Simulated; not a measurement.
# Sr2F2Bi2S4Se, r2SCAN: a self-consistent calculation at fixed positions

Program: an electronic-structure code (development build), plane waves with its own PAW datasets. The cell is a crystal's, with a point defect. It was generated, and needn't be a real material.

## Input

Lengths are in Å, energies in eV and positions fractional. Keys for the starting density, mixing and convergence are left out.

```yaml
crystal:
  lattice:
    - [4.280258, 0.009245, 0.017986]
    - [0.009245, 4.273527, -0.027187]
    - [0.060912, -0.092074, 14.420115]
  atoms:
    - { symbol: Sr, position: [0.260193, 0.220833, 0.107428] }
    - { symbol: Sr, position: [0.739698, 0.765007, 0.908196] }
    - { symbol: F, position: [0.757962, 0.25498, 0.998792] }
    - { symbol: F, position: [0.251964, 0.746761, 0.995137] }
    - { symbol: Bi, position: [0.233058, 0.245017, 0.628418] }
    - { symbol: Bi, position: [0.735167, 0.738152, 0.375189] }
    - { symbol: S, position: [0.235694, 0.239657, 0.373133] }
    - { symbol: S, position: [0.745255, 0.744999, 0.620803] }
    - { symbol: S, position: [0.250632, 0.256575, 0.807676] }
    - { symbol: S, position: [0.732254, 0.753828, 0.191873] }
    - { symbol: Se, position: [0.6535, 0.179358, 0.493202] }
kpoints:
  mp_grid: { grid: [4, 4, 2], shift: [0.5, 0.0, 0.0] }
magnetization:
  spin_polarized: false
scf:
  occupations: { method: fermi_dirac }
  lower_state_search: "off"
hamiltonian:
  pseudopotentials: { kind: paw }
  xc: r2scan
total_charge: -1
basis:
  ecutwfc: 500
```

## Result

- Free energy: -42655.8069 eV per cell, -3877.8006 eV per atom (its zero depends on the PAW datasets)
- Energy extrapolated to zero smearing: -42655.7530 eV per cell
- Valence electrons: 105
- k-points at the start of the run: 16
- Spin: not polarised

Electrons near each atom are the smooth valence density's integral over a sphere (radii in Å: Sr 1.40, F 0.96, Bi 1.40, S 1.32, Se 1.40). The spheres may overlap, only waves up to 11 Å⁻¹ are summed, and the values aren't ionic charges.

| Atom | Electrons |
|---|---|
| Sr 1 | 7.95 |
| Sr 2 | 7.99 |
| F 3 | 6.74 |
| F 4 | 6.74 |
| Bi 5 | 12.73 |
| Bi 6 | 12.78 |
| S 7 | 5.28 |
| S 8 | 5.25 |
| S 9 | 5.32 |
| S 10 | 5.33 |
| Se 11 | 15.29 |

Long-wave Fourier components of the smooth valence density, as its integral over the cell times exp(-iG·r), in electrons:

| h k l | d, Å | Re | Im |
|---|---|---|---|
| 0 0 1 | 14.419 | -10.7 | -1.07 |
| 0 0 2 | 7.209 | 25.1 | 1.29 |
| 0 0 3 | 4.806 | 9.63 | -0.62 |
| 1 0 0 | 4.280 | -8.09 | 10.8 |
| 0 1 0 | 4.273 | 6.62 | -11.6 |
| 1 0 1 | 4.113 | 16.3 | -8.58 |
| 0 1 -1 | 4.111 | -13.0 | 12.1 |
| 1 0 -1 | 4.094 | -3.38 | -12.3 |
| 0 1 1 | 4.083 | 4.51 | 11.4 |
| 0 1 -2 | 3.697 | 22.4 | -8.34 |
| 1 0 2 | 3.694 | -24.9 | 10.1 |
| 1 0 -2 | 3.667 | 11.5 | 13.6 |
| 0 1 2 | 3.656 | -11.5 | -10.1 |
| 0 0 4 | 3.605 | -9.39 | 5.05 |

This state isn't known to be the ground state.
